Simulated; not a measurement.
# NaScO2, a composed functional: a self-consistent calculation at fixed positions

Program: an electronic-structure code (development build), plane waves with its own PAW datasets. The cell matches entry 1537430 of the Crystallography Open Database, at 0.973 times its volume per atom.

## Input

Lengths are in Å, energies in eV and positions fractional. Keys for the starting density, mixing and convergence are left out.

```yaml
crystal:
  lattice:
    - [3.137026, 0.0, 0.0]
    - [-1.568513, 2.716748, 0.0]
    - [0.0, -1.811162, 5.373697]
  atoms:
    - { symbol: Na, position: [0.5, 0.0, 0.5] }
    - { symbol: Sc, position: [0.0, 0.0, 0.0] }
    - { symbol: O, position: [0.262, 0.524, 0.786] }
    - { symbol: O, position: [0.738, 0.476, 0.214] }
kpoints:
  mp_grid: { grid: [5, 5, 2], shift: [0, 0, 0] }
magnetization:
  spin_polarized: false
scf:
  occupations: { method: cold, width: 0.2353 }
hamiltonian:
  pseudopotentials: { kind: paw }
  xc:
    exchange: pbe
    correlation: pbe
    exx: { coeff: 0.36, omega: 0.338 }
basis:
  ecutwfc: 420
```

## Result

The hybrid ran on the mesh above. Its free energy and density were then corrected to a 7×7×4 mesh, by adding the change that a PBE run showed between the two meshes.

- Free energy: -4763.7299 eV per cell, -1190.9325 eV per atom (its zero depends on the PAW datasets)
- Valence electrons: 32
- k-points at the start of the run: 18
- Spin: not polarised

Electrons near each atom are the smooth valence density's integral over a sphere (radii in Å: Na 1.40, Sc 1.40, O 0.95). The spheres may overlap, only waves up to 11 Å⁻¹ are summed, and the values aren't ionic charges.

| Atom | Electrons |
|---|---|
| Na 1 | 8.52 |
| Sc 2 | 9.93 |
| O 3 | 5.78 |
| O 4 | 5.78 |

Long-wave Fourier components of the smooth valence density, as its integral over the cell times exp(-iG·r), in electrons:

| h k l | d, Å | Re | Im |
|---|---|---|---|
| 0 0 1 | 5.374 | 3.37 | 0.00 |
| 0 0 2 | 2.687 | 4.43 | 0.00 |
| 0 1 -1 | 2.679 | -1.39 | 0.00 |
| 1 0 0 | 2.679 | -1.38 | 0.00 |
| 1 -1 0 | 2.679 | -1.38 | 0.00 |
| 0 1 0 | 2.575 | 3.58 | 0.00 |
| 1 0 -1 | 2.575 | 3.58 | 0.00 |
| 1 -1 1 | 2.575 | 3.58 | 0.00 |
| 0 1 -2 | 2.253 | 17.4 | 0.00 |
| 1 0 1 | 2.253 | 17.4 | 0.00 |
| 1 -1 -1 | 2.253 | 17.4 | 0.00 |
| 0 1 1 | 2.078 | -3.61 | 0.00 |
| 1 0 -2 | 2.078 | -3.61 | 0.00 |
| 1 -1 2 | 2.078 | -3.61 | 0.00 |

This state isn't known to be the ground state.
